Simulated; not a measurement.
# EuCl4, a composed functional: a self-consistent calculation at fixed positions

Program: an electronic-structure code (development build), plane waves with its own PAW datasets. The system is an isolated atom, molecule or cluster in a periodic box.

## Input

Lengths are in Å, energies in eV and positions fractional. Keys for the starting density, mixing and convergence are left out.

```yaml
crystal:
  lattice:
    - [11.707724, 0.0, 0.0]
    - [0.0, 11.707724, 0.0]
    - [0.0, 0.0, 11.707724]
  atoms:
    - { symbol: Eu, position: [0.5, 0.5, 0.5], spin: 7 }
    - { symbol: Cl, position: [0.645211583, 0.645211583, 0.645211583] }
    - { symbol: Cl, position: [0.645211583, 0.354788417, 0.354788417] }
    - { symbol: Cl, position: [0.354788417, 0.645211583, 0.354788417] }
    - { symbol: Cl, position: [0.354788417, 0.354788417, 0.645211583] }
kpoints:
  mp_grid: { grid: [1, 1, 1], shift: [0.0, 0.0, 0.0] }
magnetization:
  spin_polarized: true
scf:
  occupations: { method: fermi_dirac }
hamiltonian:
  pseudopotentials: { kind: paw }
  xc: { exchange: rpbe, correlation: lda }
basis:
  ecutwfc: 420
```

## Result

- Free energy: -13262.5476 eV per cell, -2652.5095 eV per atom (its zero depends on the PAW datasets)
- Energy extrapolated to zero smearing: -13262.3295 eV per cell
- Valence electrons: 45
- k-points at the start of the run: 1
- Spin: collinear
- Total spin moment of the cell: about 5.1 μB

Electrons near each atom are the smooth valence density's integral over a sphere (radii in Å: Eu 1.40, Cl 1.28). The spheres may overlap, only waves up to 11 Å⁻¹ are summed, and the values aren't ionic charges. The spin moments are the program's own, from other spheres that don't overlap.

| Atom | Electrons | Spin moment, μB |
|---|---|---|
| Eu 1 | 14.49 | 6.49 |
| Cl 2 | 6.04 | -0.33 |
| Cl 3 | 6.04 | -0.33 |
| Cl 4 | 6.04 | -0.33 |
| Cl 5 | 6.04 | -0.33 |

Long-wave Fourier components of the smooth valence density, as its integral over the cell times exp(-iG·r), in electrons:

| h k l | d, Å | Re | Im |
|---|---|---|---|
| 0 0 1 | 11.708 | -32.3 | 0.00 |
| 0 1 0 | 11.708 | -32.3 | 0.00 |
| 1 0 0 | 11.708 | -32.3 | 0.00 |
| 0 1 1 | 8.279 | 24.6 | 0.00 |
| 0 1 -1 | 8.279 | 24.6 | 0.00 |
| 1 0 1 | 8.279 | 24.6 | 0.00 |
| 1 0 -1 | 8.279 | 24.6 | 0.00 |
| 1 1 0 | 8.279 | 24.6 | 0.00 |
| 1 -1 0 | 8.279 | 24.6 | 0.00 |
| 1 1 1 | 6.760 | -20.0 | -12.3 |
| 1 1 -1 | 6.760 | -20.0 | 12.3 |
| 1 -1 1 | 6.760 | -20.0 | 12.3 |
| 1 -1 -1 | 6.760 | -20.0 | -12.3 |
| 0 0 2 | 5.854 | 7.84 | 0.00 |

This state isn't known to be the ground state.
